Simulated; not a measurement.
# Al2O2F2, r2SCAN: a self-consistent calculation at fixed positions

Program: an electronic-structure code (development build), plane waves with its own PAW datasets. The cell is a known structure type with other elements put in, then strained and with its atoms displaced. It was generated, and needn't be a real material.

## Input

Lengths are in Å, energies in eV and positions fractional. Keys for the starting density, mixing and convergence are left out.

```yaml
crystal:
  lattice:
    - [3.192153, 0.003993, -0.002297]
    - [0.003982, 3.192214, 0.001684]
    - [-0.004867, 0.003579, 6.743163]
  atoms:
    - { symbol: Al, position: [0.998851, 0.499237, 0.076758] }
    - { symbol: Al, position: [0.492519, 0.99868, 0.930014] }
    - { symbol: O, position: [0.988524, 0.994586, 0.937237] }
    - { symbol: O, position: [0.495914, 0.492863, 0.058365] }
    - { symbol: F, position: [0.990091, 0.005491, 0.298267] }
    - { symbol: F, position: [0.506964, 0.49289, 0.70312] }
kpoints:
  mp_grid: { grid: [6, 6, 3], shift: [0.0, 0.0, 0.0] }
magnetization:
  spin_polarized: false
scf:
  occupations: { method: methfessel_paxton, width: 0.0819 }
  lower_state_search: "off"
hamiltonian:
  pseudopotentials: { kind: paw }
  xc: r2scan
basis:
  ecutwfc: 500
```

## Result

- Free energy: -3841.2485 eV per cell, -640.2081 eV per atom (its zero depends on the PAW datasets)
- Energy extrapolated to zero smearing: -3841.2485 eV per cell
- Valence electrons: 32
- k-points at the start of the run: 56
- Spin: not polarised

Electrons near each atom are the smooth valence density's integral over a sphere (radii in Å: Al 1.40, O 0.95, F 0.96). The spheres may overlap, only waves up to 11 Å⁻¹ are summed, and the values aren't ionic charges.

| Atom | Electrons |
|---|---|
| Al 1 | 5.52 |
| Al 2 | 5.72 |
| O 3 | 6.23 |
| O 4 | 6.25 |
| F 5 | 6.69 |
| F 6 | 6.70 |

Long-wave Fourier components of the smooth valence density, as its integral over the cell times exp(-iG·r), in electrons:

| h k l | d, Å | Re | Im |
|---|---|---|---|
| 0 0 1 | 6.743 | 10.0 | 0.13 |
| 0 0 2 | 3.372 | -1.62 | 0.22 |
| 0 1 0 | 3.192 | 0.00 | -0.51 |
| 1 0 0 | 3.192 | -0.03 | 0.80 |
| 1 0 -1 | 2.887 | -0.03 | 7.26 |
| 0 1 1 | 2.886 | -0.16 | -6.70 |
| 0 1 -1 | 2.884 | 0.00 | 6.86 |
| 1 0 1 | 2.884 | -0.17 | -7.23 |
| 1 0 -2 | 2.320 | 0.21 | -10.4 |
| 0 1 2 | 2.319 | -0.32 | 10.7 |
| 0 1 -2 | 2.317 | 0.14 | -10.2 |
| 1 0 2 | 2.316 | -0.41 | 9.85 |
| 1 1 0 | 2.260 | 16.4 | 0.80 |
| 1 -1 0 | 2.254 | 16.4 | 0.11 |

This state isn't known to be the ground state.
